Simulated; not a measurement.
# Cl2O2Sc2, a composed functional: a self-consistent calculation at fixed positions

Program: an electronic-structure code (development build), plane waves with its own PAW datasets. The cell is a slab in vacuum. It was generated, and needn't be a real material.

## Input

Lengths are in Å, energies in eV and positions fractional. Keys for the starting density, mixing and convergence are left out.

```yaml
crystal:
  lattice:
    - [3.753467, 0.0, 0.0]
    - [-0.016595, -3.473024, 0.0]
    - [0.0, 0.0, 22.64192946]
  atoms:
    - { symbol: Cl, position: [0.229366, 0.284218, 0.3754097] }
    - { symbol: Cl, position: [0.779648, 0.796277, 0.6245903] }
    - { symbol: O, position: [0.764162, 0.746751, 0.48694658] }
    - { symbol: O, position: [0.235065, 0.258847, 0.51226843] }
    - { symbol: Sc, position: [0.279245, 0.771262, 0.4522358] }
    - { symbol: Sc, position: [0.744745, 0.281175, 0.53791451] }
kpoints:
  mp_grid: { grid: [5, 5, 1], shift: [0.5, 0.0, 0.0] }
magnetization:
  spin_polarized: false
scf:
  occupations: { method: fermi_dirac }
  lower_state_search: "off"
hamiltonian:
  pseudopotentials: { kind: paw }
  xc: { exchange: { rpbe: 0.46, b88: 0.54 }, correlation: vwn5 }
efield:
  axis: 3
  dipole_correction: true
basis:
  ecutwfc: 420
```

## Result

- Free energy: -7695.3432 eV per cell, -1282.5572 eV per atom (its zero depends on the PAW datasets)
- Energy extrapolated to zero smearing: -7695.3432 eV per cell
- Valence electrons: 48
- k-points at the start of the run: 13
- Spin: not polarised

Electrons near each atom are the smooth valence density's integral over a sphere (radii in Å: Cl 1.28, O 0.95, Sc 1.40). The spheres may overlap, only waves up to 11 Å⁻¹ are summed, and the values aren't ionic charges.

| Atom | Electrons |
|---|---|
| Cl 1 | 6.31 |
| Cl 2 | 6.24 |
| O 3 | 5.86 |
| O 4 | 5.85 |
| Sc 5 | 9.96 |
| Sc 6 | 10.20 |

Long-wave Fourier components of the smooth valence density, as its integral over the cell times exp(-iG·r), in electrons:

| h k l | d, Å | Re | Im |
|---|---|---|---|
| 0 0 1 | 22.642 | -42.6 | -0.63 |
| 0 0 2 | 11.321 | 29.4 | 1.10 |
| 0 0 3 | 7.547 | -15.7 | -1.28 |
| 0 0 4 | 5.660 | 7.51 | 1.13 |
| 0 0 5 | 4.528 | -6.12 | -0.71 |
| 0 0 6 | 3.774 | 8.30 | 0.07 |
| 1 0 0 | 3.753 | 0.79 | 0.06 |
| 1 0 1 | 3.703 | -9.73 | 0.32 |
| 1 0 -1 | 3.703 | 8.87 | -0.70 |
| 1 0 2 | 3.563 | 13.9 | -0.32 |
| 1 0 -2 | 3.563 | -14.6 | 1.41 |
| 0 1 0 | 3.473 | -0.51 | -0.03 |
| 0 1 1 | 3.433 | -0.74 | 1.00 |
| 0 1 -1 | 3.433 | 1.92 | -0.78 |

This state isn't known to be the ground state.
